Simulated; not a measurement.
# Ho4Zn4Sb6, PBE: a self-consistent calculation at fixed positions

Program: an electronic-structure code (development build), plane waves with its own PAW datasets. The cell is a slab in vacuum. It was generated, and needn't be a real material.

## Input

Lengths are in Å, energies in eV and positions fractional. Keys for the starting density, mixing and convergence are left out.

```yaml
crystal:
  lattice:
    - [8.389842, 0.0, 0.0]
    - [-1.564961, 9.639797, 0.0]
    - [0.0, 0.0, 15.553709]
  atoms:
    - { symbol: Ho, position: [0.850517, 0.342527, 0.049523] }
    - { symbol: Ho, position: [0.067161, 0.715757, 0.166695] }
    - { symbol: Ho, position: [0.696534, 0.97241, 0.08051] }
    - { symbol: Ho, position: [0.216543, 0.091134, 0.129818] }
    - { symbol: Zn, position: [0.661273, 0.741526, 0.246044] }
    - { symbol: Zn, position: [0.130502, 0.381936, 0.230251] }
    - { symbol: Zn, position: [0.426382, 0.673933, 0.07691] }
    - { symbol: Zn, position: [0.481892, 0.391633, 0.129215] }
    - { symbol: Sb, position: [0.903494, 0.960053, 0.268122] }
    - { symbol: Sb, position: [0.886957, 0.191569, 0.22007] }
    - { symbol: Sb, position: [0.492611, 0.202834, 0.010471] }
    - { symbol: Sb, position: [0.41718, 0.863106, 0.204689] }
    - { symbol: Sb, position: [0.194808, 0.467809, 0.076479] }
    - { symbol: Sb, position: [0.705915, 0.580653, 0.146878] }
kpoints:
  mp_grid: { grid: [2, 2, 1], shift: [0.0, 0.0, 0.0] }
magnetization:
  spin_polarized: false
scf:
  occupations: { method: fermi_dirac }
  lower_state_search: "off"
hamiltonian:
  pseudopotentials: { kind: paw }
  xc: pbe
basis:
  ecutwfc: 420
```

## Result

- Free energy: -97450.0380 eV per cell, -6960.7170 eV per atom (its zero depends on the PAW datasets)
- Energy extrapolated to zero smearing: -97448.5646 eV per cell
- Valence electrons: 222
- k-points at the start of the run: 4
- Spin: not polarised

Electrons near each atom are the smooth valence density's integral over a sphere (radii in Å: Ho 1.40, Zn 1.40, Sb 1.40). The spheres may overlap, only waves up to 11 Å⁻¹ are summed, and the values aren't ionic charges.

| Atom | Electrons |
|---|---|
| Ho 1 | 18.94 |
| Ho 2 | 18.90 |
| Ho 3 | 18.88 |
| Ho 4 | 18.87 |
| Zn 5 | 11.40 |
| Zn 6 | 11.16 |
| Zn 7 | 11.15 |
| Zn 8 | 11.29 |
| Sb 9 | 13.30 |
| Sb 10 | 13.37 |
| Sb 11 | 13.17 |
| Sb 12 | 13.22 |
| Sb 13 | 13.28 |
| Sb 14 | 13.38 |

Long-wave Fourier components of the smooth valence density, as its integral over the cell times exp(-iG·r), in electrons:

| h k l | d, Å | Re | Im |
|---|---|---|---|
| 0 0 1 | 15.554 | 124 | -149 |
| 0 1 0 | 9.640 | 3.73 | -6.47 |
| 1 0 0 | 8.281 | 3.85 | 11.6 |
| 0 1 1 | 8.194 | 3.21 | -26.4 |
| 0 1 -1 | 8.194 | -22.0 | -10.6 |
| 0 0 2 | 7.777 | -21.2 | -123 |
| 1 0 1 | 7.310 | -7.91 | -13.1 |
| 1 0 -1 | 7.310 | -19.2 | 17.9 |
| 1 -1 0 | 6.847 | -1.27 | 24.8 |
| 1 -1 1 | 6.267 | 6.98 | -7.51 |
| 1 -1 -1 | 6.267 | -37.3 | 14.8 |
| 0 1 2 | 6.053 | -14.2 | -22.4 |
| 0 1 -2 | 6.053 | -17.5 | -43.2 |
| 1 1 0 | 5.836 | -5.12 | -2.70 |

This state isn't known to be the ground state.
